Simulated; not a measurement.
# FeHo6Bi2, a composed functional: a self-consistent calculation at fixed positions

Program: an electronic-structure code (development build), plane waves with its own PAW datasets. The cell is disordered. It was generated, and needn't be a real material.

## Input

Lengths are in Å, energies in eV and positions fractional. Keys for the starting density, mixing and convergence are left out.

```yaml
crystal:
  lattice:
    - [5.786209, 0.487247, 0.099734]
    - [-0.177008, 8.146358, 0.378847]
    - [0.287285, 1.581487, 5.642606]
  atoms:
    - { symbol: Fe, position: [0.267021, 0.163987, 0.694556] }
    - { symbol: Ho, position: [0.389681, 0.71875, 0.05766] }
    - { symbol: Ho, position: [0.746695, 0.729299, 0.59707] }
    - { symbol: Ho, position: [0.568448, 0.317012, 0.270524] }
    - { symbol: Ho, position: [0.08609, 0.298276, 0.068832] }
    - { symbol: Ho, position: [0.239072, 0.916555, 0.446524] }
    - { symbol: Ho, position: [0.880049, 0.920699, 0.023431] }
    - { symbol: Bi, position: [0.700782, 0.282863, 0.764563] }
    - { symbol: Bi, position: [0.324677, 0.526957, 0.611216] }
kpoints:
  mp_grid: { grid: [3, 3, 3], shift: [0.5, 0.5, 0.5] }
magnetization:
  spin_polarized: false
scf:
  occupations: { method: fermi_dirac }
  lower_state_search: standard
hamiltonian:
  pseudopotentials: { kind: paw }
  xc: { exchange: r2scan, correlation: pbe }
basis:
  ecutwfc: 500
```

## Result

- Free energy: -97256.3722 eV per cell, -10806.2636 eV per atom (its zero depends on the PAW datasets)
- Energy extrapolated to zero smearing: -97255.2627 eV per cell
- Valence electrons: 172
- k-points at the start of the run: 14
- Spin: not polarised

Electrons near each atom are the smooth valence density's integral over a sphere (radii in Å: Fe 1.40, Ho 1.40, Bi 1.40). The spheres may overlap, only waves up to 11 Å⁻¹ are summed, and the values aren't ionic charges.

| Atom | Electrons |
|---|---|
| Fe 1 | 15.35 |
| Ho 2 | 18.95 |
| Ho 3 | 18.94 |
| Ho 4 | 19.01 |
| Ho 5 | 18.99 |
| Ho 6 | 18.99 |
| Ho 7 | 18.92 |
| Bi 8 | 13.08 |
| Bi 9 | 13.10 |

Long-wave Fourier components of the smooth valence density, as its integral over the cell times exp(-iG·r), in electrons:

| h k l | d, Å | Re | Im |
|---|---|---|---|
| 0 1 0 | 7.742 | 5.61 | -2.96 |
| 1 0 0 | 5.781 | -11.7 | -14.6 |
| 0 0 1 | 5.558 | 3.71 | 3.49 |
| 0 1 1 | 5.369 | 1.05 | -11.1 |
| 1 1 0 | 4.718 | 16.7 | -7.04 |
| 1 -1 0 | 4.551 | 25.9 | -1.58 |
| 1 0 1 | 4.159 | 12.8 | 10.9 |
| 1 1 1 | 4.136 | 9.65 | -16.6 |
| 0 1 -1 | 3.971 | 2.31 | -8.15 |
| 0 2 0 | 3.871 | -42.4 | 26.4 |
| 1 0 -1 | 3.870 | 21.6 | 3.88 |
| 0 2 1 | 3.770 | 14.4 | 10.8 |
| 1 -1 -1 | 3.759 | -0.20 | 28.6 |
| 1 -1 1 | 3.324 | -2.25 | 51.5 |

This state isn't known to be the ground state.
